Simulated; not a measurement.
# Ca2Lu2Se6, r2SCAN: a self-consistent calculation at fixed positions

Program: an electronic-structure code (development build), plane waves with its own PAW datasets. The cell is a known structure type with other elements put in, then strained and with its atoms displaced. It was generated, and needn't be a real material.

## Input

Lengths are in Å, energies in eV and positions fractional. Keys for the starting density, mixing and convergence are left out.

```yaml
crystal:
  lattice:
    - [3.884323, 0.03087, -0.071264]
    - [1.892079, -6.463388, 0.051627]
    - [0.175527, 0.132474, -9.628269]
  atoms:
    - { symbol: Ca, position: [0.791544, 0.488273, 0.748784] }
    - { symbol: Ca, position: [0.227886, 0.511904, 0.2473] }
    - { symbol: Lu, position: [0.102091, 0.968516, 0.955461] }
    - { symbol: Lu, position: [0.97666, 0.011467, 0.516765] }
    - { symbol: Se, position: [0.290696, 0.299993, 0.947702] }
    - { symbol: Se, position: [0.716912, 0.682888, 0.407277] }
    - { symbol: Se, position: [0.730573, 0.696353, 0.061437] }
    - { symbol: Se, position: [0.359849, 0.291888, 0.569869] }
    - { symbol: Se, position: [0.107922, 0.831911, 0.728307] }
    - { symbol: Se, position: [0.813777, 0.20946, 0.256756] }
kpoints:
  mp_grid: { grid: [5, 3, 2], shift: [0.0, 0.5, 0.0] }
magnetization:
  spin_polarized: false
scf:
  occupations: { method: fermi_dirac }
  lower_state_search: "off"
hamiltonian:
  pseudopotentials: { kind: paw }
  xc: r2scan
basis:
  ecutwfc: 500
```

## Result

- Free energy: -66014.0740 eV per cell, -6601.4074 eV per atom (its zero depends on the PAW datasets)
- Energy extrapolated to zero smearing: -66013.9712 eV per cell
- Valence electrons: 166
- k-points at the start of the run: 16
- Spin: not polarised

Electrons near each atom are the smooth valence density's integral over a sphere (radii in Å: Ca 1.40, Lu 1.40, Se 1.40). The spheres may overlap, only waves up to 11 Å⁻¹ are summed, and the values aren't ionic charges.

| Atom | Electrons |
|---|---|
| Ca 1 | 8.44 |
| Ca 2 | 8.69 |
| Lu 3 | 23.04 |
| Lu 4 | 22.99 |
| Se 5 | 15.15 |
| Se 6 | 15.11 |
| Se 7 | 15.09 |
| Se 8 | 15.20 |
| Se 9 | 15.52 |
| Se 10 | 15.01 |

Long-wave Fourier components of the smooth valence density, as its integral over the cell times exp(-iG·r), in electrons:

| h k l | d, Å | Re | Im |
|---|---|---|---|
| 0 0 1 | 9.621 | -1.42 | 6.11 |
| 0 1 0 | 6.476 | 19.5 | 0.49 |
| 0 1 -1 | 5.441 | 0.91 | -7.75 |
| 0 1 1 | 5.307 | -5.94 | 19.1 |
| 0 0 2 | 4.810 | 31.0 | 4.76 |
| 0 1 -2 | 3.912 | 32.0 | -4.03 |
| 0 1 2 | 3.813 | 26.3 | 2.53 |
| 1 0 0 | 3.734 | 36.3 | -2.43 |
| 1 1 0 | 3.704 | 19.7 | 0.18 |
| 1 0 1 | 3.532 | 27.1 | -5.32 |
| 1 1 1 | 3.488 | -13.1 | -2.98 |
| 1 0 -1 | 3.432 | -28.1 | -23.3 |
| 1 1 -1 | 3.425 | -5.63 | -19.3 |
| 0 2 0 | 3.238 | -5.78 | 5.40 |

This state isn't known to be the ground state.
